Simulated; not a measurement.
# PrSe5Nd4, PBE: a self-consistent calculation at fixed positions

Program: an electronic-structure code (development build), plane waves with its own PAW datasets. The cell is a stack of two films. It was generated, and needn't be a real material.

## Input

Lengths are in Å, energies in eV and positions fractional. Keys for the starting density, mixing and convergence are left out.

```yaml
crystal:
  lattice:
    - [4.11988, -0.026057, -0.008853]
    - [2.082506, -3.539721, -0.003589]
    - [-0.036733, -0.004013, 17.037667]
  atoms:
    - { symbol: Pr, position: [0.695916, 0.922864, 0.056375], spin: 2.0 }
    - { symbol: Se, position: [0.30714, 0.545431, 0.147981] }
    - { symbol: Nd, position: [0.383268, 0.092376, 0.280246], spin: 3.0 }
    - { symbol: Nd, position: [0.07774, 0.698991, 0.465106], spin: 3.0 }
    - { symbol: Nd, position: [0.77414, 0.369164, 0.636649], spin: 3.0 }
    - { symbol: Nd, position: [0.3903, 0.029426, 0.853415], spin: 3.0 }
    - { symbol: Se, position: [0.734287, 0.384117, 0.381233] }
    - { symbol: Se, position: [0.386208, 0.061659, 0.570254] }
    - { symbol: Se, position: [0.060582, 0.730373, 0.770165] }
    - { symbol: Se, position: [0.750969, 0.395326, 0.944252] }
kpoints:
  mp_grid: { grid: [5, 5, 1], shift: [0.0, 0.5, 0.5] }
magnetization:
  spin_polarized: true
scf:
  occupations: { method: fermi_dirac }
hamiltonian:
  pseudopotentials: { kind: paw }
  xc: pbe
basis:
  ecutwfc: 420
```

## Result

- Free energy: -63619.4683 eV per cell, -6361.9468 eV per atom (its zero depends on the PAW datasets)
- Energy extrapolated to zero smearing: -63619.1351 eV per cell
- Valence electrons: 149
- k-points at the start of the run: 13
- Spin: collinear
- Total spin moment of the cell: about 17.3 μB

Electrons near each atom are the smooth valence density's integral over a sphere (radii in Å: Pr 1.40, Se 1.40, Nd 1.40). The spheres may overlap, only waves up to 11 Å⁻¹ are summed, and the values aren't ionic charges. The spin moments are the program's own, from other spheres that don't overlap.

| Atom | Electrons | Spin moment, μB |
|---|---|---|
| Pr 1 | 10.63 | 2.25 |
| Se 2 | 15.27 | -0.03 |
| Nd 3 | 11.63 | 3.45 |
| Nd 4 | 11.75 | 3.26 |
| Nd 5 | 11.84 | 3.23 |
| Nd 6 | 11.78 | 3.26 |
| Se 7 | 15.34 | -0.04 |
| Se 8 | 15.50 | -0.04 |
| Se 9 | 15.25 | -0.04 |
| Se 10 | 15.32 | -0.04 |

Long-wave Fourier components of the smooth valence density, as its integral over the cell times exp(-iG·r), in electrons:

| h k l | d, Å | Re | Im |
|---|---|---|---|
| 0 0 1 | 17.038 | -4.31 | 4.90 |
| 0 0 2 | 8.519 | 6.70 | 4.63 |
| 0 0 3 | 5.679 | -5.12 | 0.60 |
| 0 0 4 | 4.259 | -15.8 | -6.72 |
| 1 1 0 | 3.577 | 1.35 | 1.01 |
| 1 0 0 | 3.538 | -9.39 | 0.71 |
| 0 1 0 | 3.526 | -7.78 | -5.43 |
| 1 1 -1 | 3.503 | -2.11 | 10.2 |
| 1 1 1 | 3.498 | 8.85 | 2.69 |
| 1 0 -1 | 3.466 | -1.41 | -7.49 |
| 1 0 1 | 3.461 | -7.08 | 17.3 |
| 0 1 1 | 3.454 | -10.5 | 15.4 |
| 0 1 -1 | 3.453 | 1.61 | -3.43 |
| 0 0 5 | 3.408 | 12.2 | 16.7 |

This state isn't known to be the ground state. An open f shell has many self-consistent states, and a run often ends in a higher one.
